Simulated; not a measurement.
# NiO3Y, PBE: a self-consistent calculation at fixed positions

Program: an electronic-structure code (development build), plane waves with its own PAW datasets. The cell is a known structure type with other elements put in, at an estimated volume. It was generated, and needn't be a real material.

## Input

Lengths are in Å, energies in eV and positions fractional. Keys for the starting density, mixing and convergence are left out.

```yaml
crystal:
  lattice:
    - [3.88768775, 0.0, 0.0]
    - [0.0, 3.88768775, 0.0]
    - [0.0, 0.0, 3.88768775]
  atoms:
    - { symbol: Ni, position: [0.0, 0.0, 0.0], spin: 3.0 }
    - { symbol: O, position: [0.5, 0.0, 0.0] }
    - { symbol: O, position: [0.0, 0.5, 0.0] }
    - { symbol: O, position: [0.0, 0.0, 0.5] }
    - { symbol: "Y", position: [0.5, 0.5, 0.5] }
kpoints:
  mp_grid: { grid: [5, 5, 5], shift: [0.0, 0.0, 0.0] }
magnetization:
  spin_polarized: true
scf:
  occupations: { method: fermi_dirac }
hamiltonian:
  pseudopotentials: { kind: paw }
  xc: pbe
basis:
  ecutwfc: 420
```

## Result

- Free energy: -11392.9053 eV per cell, -2278.5811 eV per atom (its zero depends on the PAW datasets)
- Energy extrapolated to zero smearing: -11392.8918 eV per cell
- Valence electrons: 47
- k-points at the start of the run: 10
- Spin: collinear, with every site's spin moment under 0.01 μB

Electrons near each atom are the smooth valence density's integral over a sphere (radii in Å: Ni 1.38, O 0.95, Y 1.40). The spheres may overlap, only waves up to 11 Å⁻¹ are summed, and the values aren't ionic charges.

| Atom | Electrons |
|---|---|
| Ni 1 | 18.50 |
| O 2 | 5.62 |
| O 3 | 5.62 |
| O 4 | 5.62 |
| Y 5 | 8.51 |

Long-wave Fourier components of the smooth valence density, as the integral over the cell of the density times exp(-iG·r), in electrons:

| h k l | d, Å | Re | Im |
|---|---|---|---|
| 0 0 1 | 3.888 | 13.4 | 0.00 |
| 0 1 0 | 3.888 | 13.4 | 0.00 |
| 1 0 0 | 3.888 | 13.4 | 0.00 |
| 0 1 1 | 2.749 | 13.3 | 0.00 |
| 0 1 -1 | 2.749 | 13.3 | 0.00 |
| 1 0 1 | 2.749 | 13.3 | 0.00 |
| 1 0 -1 | 2.749 | 13.3 | 0.00 |
| 1 1 0 | 2.749 | 13.3 | 0.00 |
| 1 -1 0 | 2.749 | 13.3 | 0.00 |
| 1 1 1 | 2.245 | -2.52 | 0.00 |
| 1 1 -1 | 2.245 | -2.52 | 0.00 |
| 1 -1 1 | 2.245 | -2.52 | 0.00 |
| 1 -1 -1 | 2.245 | -2.52 | 0.00 |
| 0 0 2 | 1.944 | 21.4 | 0.00 |

This state isn't known to be the ground state.
